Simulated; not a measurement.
# Cs3AlF6, r2SCAN0: a self-consistent calculation at fixed positions

Program: an electronic-structure code (development build), plane waves with its own PAW datasets. The cell matches entry 7713195 of the Crystallography Open Database, at 0.972 times its volume per atom.

## Input

Lengths are in Å, energies in eV and positions fractional. Keys for the starting density, mixing and convergence are left out.

```yaml
crystal:
  lattice:
    - [0.0, 4.617053, 4.617053]
    - [4.617053, 0.0, 4.617053]
    - [4.617053, 4.617053, 0.0]
  atoms:
    - { symbol: Cs, position: [0.75, 0.75, 0.75] }
    - { symbol: Cs, position: [0.25, 0.25, 0.25] }
    - { symbol: Cs, position: [0.0, 0.0, 0.0] }
    - { symbol: Al, position: [0.5, 0.5, 0.5] }
    - { symbol: F, position: [0.3067, 0.6933, 0.6933] }
    - { symbol: F, position: [0.6933, 0.3067, 0.6933] }
    - { symbol: F, position: [0.6933, 0.3067, 0.3067] }
    - { symbol: F, position: [0.3067, 0.6933, 0.3067] }
    - { symbol: F, position: [0.6933, 0.6933, 0.3067] }
    - { symbol: F, position: [0.3067, 0.3067, 0.6933] }
kpoints:
  mp_grid: { grid: [2, 2, 2], shift: [0, 0, 0] }
magnetization:
  spin_polarized: false
scf:
  occupations: { method: fermi_dirac }
hamiltonian:
  pseudopotentials: { kind: paw }
  xc: r2scan0
basis:
  ecutwfc: 500
```

## Result

The hybrid ran on the mesh above. Its free energy and density were then corrected to a 4×4×4 mesh, by adding the change that an r2SCAN run showed between the two meshes.

- Free energy: -22471.5706 eV per cell, -2247.1571 eV per atom (its zero depends on the PAW datasets)
- Valence electrons: 72
- k-points at the start of the run: 3
- Spin: not polarised

Electrons near each atom are the smooth valence density's integral over a sphere (radii in Å: Cs 1.40, Al 1.40, F 0.96). The spheres may overlap, only waves up to 11 Å⁻¹ are summed, and the values aren't ionic charges.

| Atom | Electrons |
|---|---|
| Cs 1 | 6.67 |
| Cs 2 | 6.67 |
| Cs 3 | 6.73 |
| Al 4 | 5.13 |
| F 5 | 6.81 |
| F 6 | 6.81 |
| F 7 | 6.81 |
| F 8 | 6.81 |
| F 9 | 6.81 |
| F 10 | 6.81 |

Long-wave Fourier components of the smooth valence density, as its integral over the cell times exp(-iG·r), in electrons:

| h k l | d, Å | Re | Im |
|---|---|---|---|
| 0 0 1 | 5.331 | -9.37 | 0.00 |
| 0 1 0 | 5.331 | -9.37 | 0.00 |
| 1 0 0 | 5.331 | -9.37 | 0.00 |
| 1 1 1 | 5.331 | -9.37 | 0.00 |
| 0 1 1 | 4.617 | 12.0 | 0.00 |
| 1 0 1 | 4.617 | 12.0 | 0.00 |
| 1 1 0 | 4.617 | 12.0 | 0.00 |
| 0 1 -1 | 3.265 | 5.04 | 0.00 |
| 1 0 -1 | 3.265 | 5.04 | 0.00 |
| 1 1 2 | 3.265 | 5.04 | 0.00 |
| 1 2 1 | 3.265 | 5.04 | 0.00 |
| 1 -1 0 | 3.265 | 5.04 | 0.00 |
| 2 1 1 | 3.265 | 5.04 | 0.00 |
| 0 1 2 | 2.784 | 4.23 | 0.00 |

This state isn't known to be the ground state.
